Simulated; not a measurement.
# Ag4Te6Hf2, a composed functional: a self-consistent calculation at fixed positions

Program: an electronic-structure code (development build), plane waves with its own PAW datasets. The cell is a known structure type with other elements put in, at an estimated volume. It was generated, and needn't be a real material.

## Input

Lengths are in Å, energies in eV and positions fractional. Keys for the starting density, mixing and convergence are left out.

```yaml
crystal:
  lattice:
    - [0.0, 4.175056, 0.0]
    - [10.395416, -2.087528, 0.0]
    - [0.926267, 0.0, -7.373526]
  atoms:
    - { symbol: Ag, position: [0.95292, 0.90584, 0.15249] }
    - { symbol: Ag, position: [0.04708, 0.09416, 0.84751] }
    - { symbol: Te, position: [0.41779, 0.83558, 0.36739] }
    - { symbol: Te, position: [0.58221, 0.16442, 0.63261] }
    - { symbol: Te, position: [0.24833, 0.49666, 0.78522] }
    - { symbol: Te, position: [0.75167, 0.50334, 0.21478] }
    - { symbol: Ag, position: [0.28786, 0.57572, 0.42929] }
    - { symbol: Ag, position: [0.71214, 0.42428, 0.57071] }
    - { symbol: Te, position: [0.91672, 0.83344, 0.82037] }
    - { symbol: Te, position: [0.08328, 0.16656, 0.17963] }
    - { symbol: Hf, position: [0.35375, 0.7075, 0.05456] }
    - { symbol: Hf, position: [0.64625, 0.2925, 0.94544] }
kpoints:
  mp_grid: { grid: [5, 2, 3], shift: [0.5, 0.5, 0.5] }
magnetization:
  spin_polarized: false
scf:
  occupations: { method: fermi_dirac }
  lower_state_search: "off"
hamiltonian:
  pseudopotentials: { kind: paw }
  xc: { exchange: r2scan, correlation: pbe }
basis:
  ecutwfc: 500
```

## Result

- Free energy: -103848.3136 eV per cell, -8654.0261 eV per atom (its zero depends on the PAW datasets)
- Energy extrapolated to zero smearing: -103848.3118 eV per cell
- Valence electrons: 224
- k-points at the start of the run: 15
- Spin: not polarised

Electrons near each atom are the smooth valence density's integral over a sphere (radii in Å: Ag 1.40, Te 1.40, Hf 1.40). The spheres may overlap, only waves up to 11 Å⁻¹ are summed, and the values aren't ionic charges.

| Atom | Electrons |
|---|---|
| Ag 1 | 18.29 |
| Ag 2 | 18.29 |
| Te 3 | 14.25 |
| Te 4 | 14.25 |
| Te 5 | 14.24 |
| Te 6 | 14.24 |
| Ag 7 | 18.28 |
| Ag 8 | 18.28 |
| Te 9 | 14.22 |
| Te 10 | 14.22 |
| Hf 11 | 23.74 |
| Hf 12 | 23.74 |

Long-wave Fourier components of the smooth valence density, as its integral over the cell times exp(-iG·r), in electrons:

| h k l | d, Å | Re | Im |
|---|---|---|---|
| 0 1 0 | 10.314 | -14.8 | 0.00 |
| 0 0 1 | 7.373 | 32.7 | 0.00 |
| 0 1 1 | 6.387 | 56.6 | 0.00 |
| 0 1 -1 | 5.673 | -11.1 | 0.00 |
| 0 2 0 | 5.157 | -6.27 | 0.00 |
| 0 2 1 | 4.498 | -34.6 | 0.00 |
| 1 0 0 | 4.092 | -2.87 | 0.00 |
| 1 -1 0 | 4.092 | -2.87 | 0.00 |
| 0 2 -1 | 3.998 | -35.6 | 0.00 |
| 0 0 2 | 3.687 | 2.40 | 0.00 |
| 0 1 2 | 3.618 | -24.6 | 0.00 |
| 1 0 1 | 3.616 | 8.49 | 0.00 |
| 1 -1 -1 | 3.616 | 8.49 | 0.00 |
| 1 1 0 | 3.569 | 70.5 | 0.00 |

This state isn't known to be the ground state.
